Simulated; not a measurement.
# ScICl, B3LYP: a self-consistent calculation at fixed positions

Program: an electronic-structure code (development build), plane waves with its own PAW datasets. The system is an isolated atom, molecule or cluster in a periodic box.

## Input

Lengths are in Å, energies in eV and positions fractional. Keys for the starting density, mixing and convergence are left out.

```yaml
crystal:
  lattice:
    - [15.92054, 0.0, 0.0]
    - [0.0, 12.208605, 0.0]
    - [0.0, 0.0, 14.531392]
  atoms:
    - { symbol: Sc, position: [0.540246872, 0.52155696, 0.401965769] }
    - { symbol: I, position: [0.633107773, 0.47844304, 0.598034231] }
    - { symbol: Cl, position: [0.366892227, 0.51996636, 0.440518844] }
kpoints:
  mp_grid: { grid: [1, 1, 1], shift: [0, 0, 0] }
magnetization:
  spin_polarized: false
scf:
  occupations: { method: fermi_dirac }
hamiltonian:
  pseudopotentials: { kind: paw }
  xc: b3lyp
total_charge: 1
basis:
  ecutwfc: 420
```

## Result

- Free energy: -10749.2137 eV per cell, -3583.0712 eV per atom (its zero depends on the PAW datasets)
- Valence electrons: 34
- k-points at the start of the run: 1
- Spin: not polarised

Electrons near each atom are the smooth valence density's integral over a sphere (radii in Å: Sc 1.40, I 1.40, Cl 1.28). The spheres may overlap, only waves up to 11 Å⁻¹ are summed, and the values aren't ionic charges.

| Atom | Electrons |
|---|---|
| Sc 1 | 8.93 |
| I 2 | 14.90 |
| Cl 3 | 6.00 |

Long-wave Fourier components of the smooth valence density, as its integral over the cell times exp(-iG·r), in electrons:

| h k l | d, Å | Re | Im |
|---|---|---|---|
| 1 0 0 | 15.921 | -25.2 | 9.45 |
| 0 0 1 | 14.531 | -28.0 | 1.58 |
| 0 1 0 | 12.209 | -32.5 | -0.08 |
| 1 0 1 | 10.733 | 13.2 | -6.55 |
| 1 0 -1 | 10.733 | 28.2 | -7.60 |
| 1 1 0 | 9.688 | 26.0 | -9.40 |
| 1 -1 0 | 9.688 | 22.2 | -8.77 |
| 0 1 1 | 9.348 | 28.9 | -1.49 |
| 0 1 -1 | 9.348 | 24.5 | 1.44 |
| 1 1 1 | 8.061 | -15.9 | 7.39 |
| 1 1 -1 | 8.061 | -26.8 | 6.85 |
| 1 -1 1 | 8.061 | -9.42 | 5.14 |
| 1 -1 -1 | 8.061 | -27.0 | 7.87 |
| 2 0 0 | 7.960 | 5.81 | -13.2 |

This state isn't known to be the ground state.
